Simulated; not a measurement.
# Ni5Eu, PBE: a self-consistent calculation at fixed positions

Program: an electronic-structure code (development build), plane waves with its own PAW datasets. The cell is strained, with displaced atoms. It was generated, and needn't be a real material.

## Input

Lengths are in Å, energies in eV and positions fractional. Keys for the starting density, mixing and convergence are left out.

```yaml
crystal:
  lattice:
    - [2.385936, 4.199063, 0.042847]
    - [-2.556583, 4.297586, 0.026167]
    - [0.013327, 0.031836, 3.927413]
  atoms:
    - { symbol: Ni, position: [0.323836, 0.310914, 0.968319], spin: 2, spin_axis: [0.00339, 0.00811, 0.99996] }
    - { symbol: Ni, position: [0.685781, 0.66716, 0.052544], spin: -2, spin_axis: [0.00339, 0.00811, 0.99996] }
    - { symbol: Eu, position: [0.007149, 0.966207, 0.974712], spin: 7, spin_axis: [0.00339, 0.00811, 0.99996] }
    - { symbol: Ni, position: [0.52169, 0.426719, 0.469453], spin: -2, spin_axis: [0.00339, 0.00811, 0.99996] }
    - { symbol: Ni, position: [0.512594, 0.980723, 0.469515], spin: 2, spin_axis: [0.00339, 0.00811, 0.99996] }
    - { symbol: Ni, position: [0.016706, 0.522209, 0.507048], spin: -2, spin_axis: [0.00339, 0.00811, 0.99996] }
kpoints:
  mp_grid: { grid: [4, 4, 5], shift: [0.5, 0.0, 0.0] }
magnetization:
  noncollinear: true
  spin_orbit: false
scf:
  occupations: { method: fermi_dirac }
hamiltonian:
  pseudopotentials: { kind: paw }
  xc: pbe
basis:
  ecutwfc: 420
```

## Result

- Free energy: -37965.1963 eV per cell, -6327.5327 eV per atom (its zero depends on the PAW datasets)
- Energy extrapolated to zero smearing: -37965.0264 eV per cell
- Valence electrons: 107
- k-points at the start of the run: 40
- Spin: spinor wavefunctions
- Total spin moment of the cell: about (0.0, 0.0, 4.7) μB

Electrons near each atom are the smooth valence density's integral over a sphere (radii in Å: Ni 1.38, Eu 1.40). The spheres may overlap, only waves up to 11 Å⁻¹ are summed, and the values aren't ionic charges. The spin moments are the program's own, under a smooth weight round each atom that overlaps its neighbours', so an atom can show some of a neighbour's spin and they needn't add up to the total.

| Atom | Electrons | Spin moment (x, y, z), μB |
|---|---|---|
| Ni 1 | 17.95 | 0.00, 0.00, -0.37 |
| Ni 2 | 17.98 | 0.00, 0.00, -0.38 |
| Eu 3 | 14.91 | 0.02, 0.05, 6.20 |
| Ni 4 | 17.90 | 0.00, 0.00, -0.46 |
| Ni 5 | 18.04 | 0.00, 0.00, -0.42 |
| Ni 6 | 18.03 | 0.00, 0.00, -0.41 |

Long-wave Fourier components of the smooth valence density, as its integral over the cell times exp(-iG·r), in electrons:

| h k l | d, Å | Re | Im |
|---|---|---|---|
| 0 1 0 | 4.346 | -15.3 | -1.16 |
| 1 1 0 | 4.245 | -23.3 | 9.38 |
| 1 0 0 | 4.197 | -16.0 | 1.54 |
| 0 0 1 | 3.927 | -3.94 | -5.15 |
| 0 1 1 | 2.917 | 14.9 | 4.97 |
| 0 1 -1 | 2.911 | 4.83 | 1.36 |
| 1 1 1 | 2.907 | 1.30 | -3.73 |
| 1 0 1 | 2.888 | 18.2 | 5.73 |
| 1 1 -1 | 2.859 | 11.5 | -7.44 |
| 1 0 -1 | 2.847 | 4.05 | -9.50 |
| 1 2 0 | 2.499 | 21.7 | -9.78 |
| 1 -1 0 | 2.470 | 17.8 | -9.23 |
| 2 1 0 | 2.414 | 19.7 | 2.50 |
| 0 2 0 | 2.173 | 20.7 | 9.33 |

This state isn't known to be the ground state.
